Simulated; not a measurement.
# SnCoS4Cu2, r2SCAN +U: a self-consistent calculation at fixed positions

Program: an electronic-structure code (development build), plane waves with its own PAW datasets. The cell is strained, with displaced atoms. It was generated, and needn't be a real material.

## Input

Lengths are in Å, energies in eV and positions fractional. Keys for the starting density, mixing and convergence are left out.

```yaml
crystal:
  lattice:
    - [-0.002172, 5.389533, -0.018263]
    - [5.435904, -0.002172, -0.005067]
    - [2.721932, 2.711939, -5.415627]
  atoms:
    - { symbol: Sn, position: [0.511922, 0.52091, 0.974874] }
    - { symbol: Co, position: [0.991277, 0.995741, 0.021414] }
    - { symbol: S, position: [0.420601, 0.367588, 0.71951] }
    - { symbol: S, position: [0.644746, 0.127821, 0.250498] }
    - { symbol: S, position: [0.865337, 0.894399, 0.736428] }
    - { symbol: S, position: [0.076342, 0.638822, 0.261489] }
    - { symbol: Cu, position: [0.73722, 0.220076, 0.49831] }
    - { symbol: Cu, position: [0.276493, 0.762082, 0.469283] }
kpoints:
  mp_grid: { grid: [4, 4, 4], shift: [0.5, 0.5, 0.5] }
magnetization:
  spin_polarized: true
scf:
  occupations: { method: gaussian, width: 0.0323 }
hamiltonian:
  pseudopotentials: { kind: paw }
  xc: r2scan
  hubbard:
    projectors: atomic
    sites:
      - { species: Co, l: d, u_eff: 5.2 }
      - { species: Cu, l: d, u_eff: 6.21 }
basis:
  ecutwfc: 500
```

## Result

- Free energy: -28056.3596 eV per cell, -3507.0449 eV per atom (its zero depends on the PAW datasets)
- Energy extrapolated to zero smearing: -28056.3596 eV per cell
- Valence electrons: 93
- k-points at the start of the run: 32
- Spin: collinear
- Total spin moment of the cell: about 3.0 μB

Electrons near each atom are the smooth valence density's integral over a sphere (radii in Å: Sn 1.40, Co 1.39, S 1.32, Cu 1.40). The spheres may overlap, only waves up to 11 Å⁻¹ are summed, and the values aren't ionic charges. The spin moments are the program's own, from other spheres that don't overlap.

| Atom | Electrons | Spin moment, μB |
|---|---|---|
| Sn 1 | 12.34 | 0.01 |
| Co 2 | 16.41 | 2.51 |
| S 3 | 5.53 | 0.03 |
| S 4 | 5.60 | 0.02 |
| S 5 | 5.58 | 0.03 |
| S 6 | 5.49 | 0.03 |
| Cu 7 | 19.19 | 0.02 |
| Cu 8 | 18.56 | 0.02 |

Long-wave Fourier components of the smooth valence density, as the integral over the cell of the density times exp(-iG·r), in electrons:

| h k l | d, Å | Re | Im |
|---|---|---|---|
| 0 0 1 | 5.404 | -9.79 | -3.84 |
| 0 1 1 | 4.860 | 3.63 | -1.66 |
| 0 1 0 | 4.853 | 9.19 | 1.76 |
| 1 0 1 | 4.836 | 5.42 | -3.83 |
| 1 0 0 | 4.810 | 0.01 | 4.41 |
| 1 -1 0 | 3.829 | -8.59 | 2.55 |
| 1 1 1 | 3.826 | -8.25 | -4.73 |
| 1 1 2 | 3.131 | 50.3 | -6.35 |
| 1 -1 1 | 3.129 | 49.5 | 11.6 |
| 1 -1 -1 | 3.119 | 49.7 | -15.3 |
| 1 1 0 | 3.113 | 50.1 | 10.8 |
| 0 1 2 | 3.006 | 1.48 | -4.67 |
| 1 0 2 | 3.005 | 5.80 | -5.13 |
| 0 1 -1 | 3.000 | -2.02 | 4.53 |

This state isn't known to be the ground state.
